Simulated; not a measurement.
# Rh3Sc, PBE with spin-orbit coupling: a self-consistent calculation at fixed positions

Program: an electronic-structure code (development build), plane waves with its own PAW datasets. The cell is a crystal's, with a point defect. It was generated, and needn't be a real material.

## Input

Lengths are in Å, energies in eV and positions fractional. Keys for the starting density, mixing and convergence are left out.

```yaml
crystal:
  lattice:
    - [4.034377, -0.008199, 0.006373]
    - [-0.008199, 4.005498, -0.005102]
    - [0.006373, -0.005102, 4.026587]
  atoms:
    - { symbol: Rh, position: [0.960819, 0.471984, 0.446284] }
    - { symbol: Rh, position: [0.478992, 0.999922, 0.506332] }
    - { symbol: Sc, position: [0.508704, 0.522764, 0.971953] }
    - { symbol: Rh, position: [0.050857, 0.018296, 0.995173] }
kpoints:
  mp_grid: { grid: [5, 5, 5], shift: [0.5, 0.0, 0.0] }
magnetization:
  noncollinear: true
  spin_orbit: true
scf:
  occupations: { method: fermi_dirac }
hamiltonian:
  pseudopotentials: { kind: paw_fr }
  xc: pbe
basis:
  ecutwfc: 420
```

## Result

- Free energy: -21351.8225 eV per cell, -5337.9556 eV per atom (its zero depends on the PAW datasets)
- Energy extrapolated to zero smearing: -21351.7486 eV per cell
- Valence electrons: 62
- k-points at the start of the run: 63
- Spin: spinor wavefunctions, with every site's spin moment under 0.01 μB

Electrons near each atom are the smooth valence density's integral over a sphere (radii in Å: Rh 1.40, Sc 1.40). The spheres may overlap, only waves up to 11 Å⁻¹ are summed, and the values aren't ionic charges.

| Atom | Electrons |
|---|---|
| Rh 1 | 16.23 |
| Rh 2 | 16.24 |
| Sc 3 | 9.76 |
| Rh 4 | 16.26 |

Long-wave Fourier components of the smooth valence density, as the integral over the cell of the density times exp(-iG·r), in electrons:

| h k l | d, Å | Re | Im |
|---|---|---|---|
| 1 0 0 | 4.034 | 4.25 | -2.20 |
| 0 0 1 | 4.027 | -4.58 | -2.02 |
| 0 1 0 | 4.005 | 5.36 | -2.63 |
| 1 0 1 | 2.854 | 5.47 | -8.39 |
| 1 -1 0 | 2.848 | -4.32 | -3.61 |
| 1 0 -1 | 2.845 | 3.62 | 0.55 |
| 0 1 -1 | 2.843 | 4.26 | -1.65 |
| 1 1 0 | 2.837 | -4.24 | -11.0 |
| 0 1 1 | 2.836 | 2.84 | 4.36 |
| 1 -1 1 | 2.330 | 28.5 | 3.86 |
| 1 -1 -1 | 2.321 | 28.8 | -3.10 |
| 1 1 1 | 2.320 | 26.4 | 3.06 |
| 1 1 -1 | 2.318 | 28.0 | -3.35 |
| 2 0 0 | 2.017 | 21.9 | 0.51 |

This state isn't known to be the ground state.
